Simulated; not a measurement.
# Sn4Ni2S8, BLYP +U: a self-consistent calculation at fixed positions

Program: an electronic-structure code (development build), plane waves with its own PAW datasets. The cell is a known structure type with other elements put in, then strained and with its atoms displaced. It was generated, and needn't be a real material.

## Input

Lengths are in Å, energies in eV and positions fractional. Keys for the starting density, mixing and convergence are left out.

```yaml
crystal:
  lattice:
    - [-0.092935, 5.323778, 5.273036]
    - [5.13983, -0.032696, 5.212796]
    - [5.059349, 5.183057, 0.047786]
  atoms:
    - { symbol: Sn, position: [0.60872, 0.635922, 0.624461] }
    - { symbol: Sn, position: [0.125657, 0.616544, 0.627944] }
    - { symbol: Sn, position: [0.627254, 0.616013, 0.137326] }
    - { symbol: Sn, position: [0.629032, 0.122689, 0.620089] }
    - { symbol: Ni, position: [0.996139, 0.014518, 0.991621] }
    - { symbol: Ni, position: [0.230388, 0.258757, 0.255839] }
    - { symbol: S, position: [0.387997, 0.385323, 0.376288] }
    - { symbol: S, position: [0.385085, 0.874825, 0.862896] }
    - { symbol: S, position: [0.384088, 0.392023, 0.83567] }
    - { symbol: S, position: [0.856202, 0.410192, 0.848023] }
    - { symbol: S, position: [0.838718, 0.385295, 0.378983] }
    - { symbol: S, position: [0.868209, 0.857189, 0.884177] }
    - { symbol: S, position: [0.38572, 0.848552, 0.390071] }
    - { symbol: S, position: [0.864272, 0.85726, 0.411185] }
kpoints:
  mp_grid: { grid: [3, 3, 3], shift: [0.5, 0.5, 0.0] }
magnetization:
  spin_polarized: false
scf:
  occupations: { method: fermi_dirac, width: 0.0138 }
  lower_state_search: "off"
hamiltonian:
  pseudopotentials: { kind: paw }
  xc: blyp
  hubbard:
    projectors: all-electron-ortho-atomic
    sites: [{ species: Ni, l: d, u_eff: 1.93 }]
total_charge: -1
basis:
  ecutwfc: 420
```

## Result

- Free energy: -43100.1723 eV per cell, -3078.5837 eV per atom (its zero depends on the PAW datasets)
- Energy extrapolated to zero smearing: -43100.1709 eV per cell
- Valence electrons: 141
- k-points at the start of the run: 14
- Spin: not polarised

Electrons near each atom are the smooth valence density's integral over a sphere (radii in Å: Sn 1.40, Ni 1.38, S 1.32). The spheres may overlap, only waves up to 11 Å⁻¹ are summed, and the values aren't ionic charges.

| Atom | Electrons |
|---|---|
| Sn 1 | 12.58 |
| Sn 2 | 12.48 |
| Sn 3 | 12.53 |
| Sn 4 | 12.48 |
| Ni 5 | 17.51 |
| Ni 6 | 17.42 |
| S 7 | 5.54 |
| S 8 | 5.48 |
| S 9 | 5.56 |
| S 10 | 5.53 |
| S 11 | 5.59 |
| S 12 | 5.48 |
| S 13 | 5.55 |
| S 14 | 5.54 |

Eigenvalues of the Hubbard occupation matrices (for one spin):

- Ni 5 3d: 0.89 0.89 0.92 0.92 0.93
- Ni 6 3d: 0.89 0.91 0.92 0.92 0.93

Long-wave Fourier components of the smooth valence density, as its integral over the cell times exp(-iG·r), in electrons:

| h k l | d, Å | Re | Im |
|---|---|---|---|
| 1 0 0 | 6.129 | -1.13 | 2.39 |
| 0 1 0 | 6.037 | -4.05 | 1.23 |
| 1 1 1 | 5.985 | -2.20 | -1.59 |
| 0 0 1 | 5.914 | -4.11 | 2.74 |
| 1 0 1 | 5.267 | 3.59 | -0.15 |
| 1 1 0 | 5.218 | 0.75 | -2.32 |
| 0 1 1 | 5.144 | -0.22 | 0.97 |
| 2 1 1 | 3.745 | 30.2 | 0.20 |
| 1 -1 0 | 3.743 | 30.0 | 4.82 |
| 0 1 -1 | 3.669 | 30.4 | -3.05 |
| 1 0 -1 | 3.667 | 30.0 | 1.28 |
| 1 2 1 | 3.660 | 29.9 | -0.54 |
| 1 1 2 | 3.620 | 29.9 | 3.19 |
| 2 0 1 | 3.215 | 20.2 | 27.7 |

This state isn't known to be the ground state.
